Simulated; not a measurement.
# Ba2VMoO6, a composed functional: a self-consistent calculation at fixed positions

Program: an electronic-structure code (development build), plane waves with its own PAW datasets. The cell is a known structure type with other elements put in, then strained and with its atoms displaced. It was generated, and needn't be a real material.

## Input

Lengths are in Å, energies in eV and positions fractional. Keys for the starting density, mixing and convergence are left out.

```yaml
crystal:
  lattice:
    - [0.009337, 3.948463, 4.020766]
    - [4.04835, 0.013131, 4.016972]
    - [4.025109, 3.921428, 0.036372]
  atoms:
    - { symbol: Ba, position: [0.220269, 0.266972, 0.261617] }
    - { symbol: Ba, position: [0.754071, 0.758199, 0.756176] }
    - { symbol: V, position: [0.985569, 0.025739, 0.005635] }
    - { symbol: Mo, position: [0.498528, 0.498186, 0.522486] }
    - { symbol: O, position: [0.765022, 0.296493, 0.218831] }
    - { symbol: O, position: [0.237744, 0.730349, 0.279676] }
    - { symbol: O, position: [0.28063, 0.728571, 0.742219] }
    - { symbol: O, position: [0.73686, 0.244257, 0.771071] }
    - { symbol: O, position: [0.251731, 0.276132, 0.750075] }
    - { symbol: O, position: [0.770809, 0.713388, 0.280319] }
kpoints:
  mp_grid: { grid: [4, 4, 4], shift: [0.0, 0.0, 0.0] }
magnetization:
  spin_polarized: false
scf:
  occupations: { method: cold, width: 0.0289 }
  lower_state_search: "off"
hamiltonian:
  pseudopotentials: { kind: paw }
  xc: { exchange: { rpbe: 0.67, b88: 0.33 }, correlation: lda }
basis:
  ecutwfc: 420
```

## Result

- Free energy: -23479.4049 eV per cell, -2347.9405 eV per atom (its zero depends on the PAW datasets)
- Energy extrapolated to zero smearing: -23479.4047 eV per cell
- Valence electrons: 83
- k-points at the start of the run: 36
- Spin: not polarised

Electrons near each atom are the smooth valence density's integral over a sphere (radii in Å: Ba 1.40, V 1.40, Mo 1.40, O 0.95). The spheres may overlap, only waves up to 11 Å⁻¹ are summed, and the values aren't ionic charges.

| Atom | Electrons |
|---|---|
| Ba 1 | 7.51 |
| Ba 2 | 7.50 |
| V 3 | 12.65 |
| Mo 4 | 13.89 |
| O 5 | 5.78 |
| O 6 | 5.77 |
| O 7 | 5.83 |
| O 8 | 5.84 |
| O 9 | 5.82 |
| O 10 | 5.78 |

Long-wave Fourier components of the smooth valence density, as its integral over the cell times exp(-iG·r), in electrons:

| h k l | d, Å | Re | Im |
|---|---|---|---|
| 1 1 1 | 4.626 | -2.03 | 0.31 |
| 1 0 0 | 4.612 | 1.33 | 0.98 |
| 0 1 0 | 4.605 | -5.36 | -1.65 |
| 0 0 1 | 4.570 | -0.63 | 1.24 |
| 0 1 1 | 4.032 | 19.0 | -3.68 |
| 1 1 0 | 4.000 | 18.7 | -0.74 |
| 1 0 1 | 3.928 | 18.7 | -2.05 |
| 1 2 1 | 2.851 | 13.1 | -0.71 |
| 1 0 -1 | 2.828 | 12.3 | 7.09 |
| 1 -1 0 | 2.819 | 12.1 | 2.63 |
| 2 1 1 | 2.817 | 12.2 | -1.78 |
| 1 1 2 | 2.809 | 11.9 | -4.44 |
| 0 1 -1 | 2.789 | 12.3 | -4.85 |
| 0 2 1 | 2.429 | 0.90 | -1.85 |

This state isn't known to be the ground state.
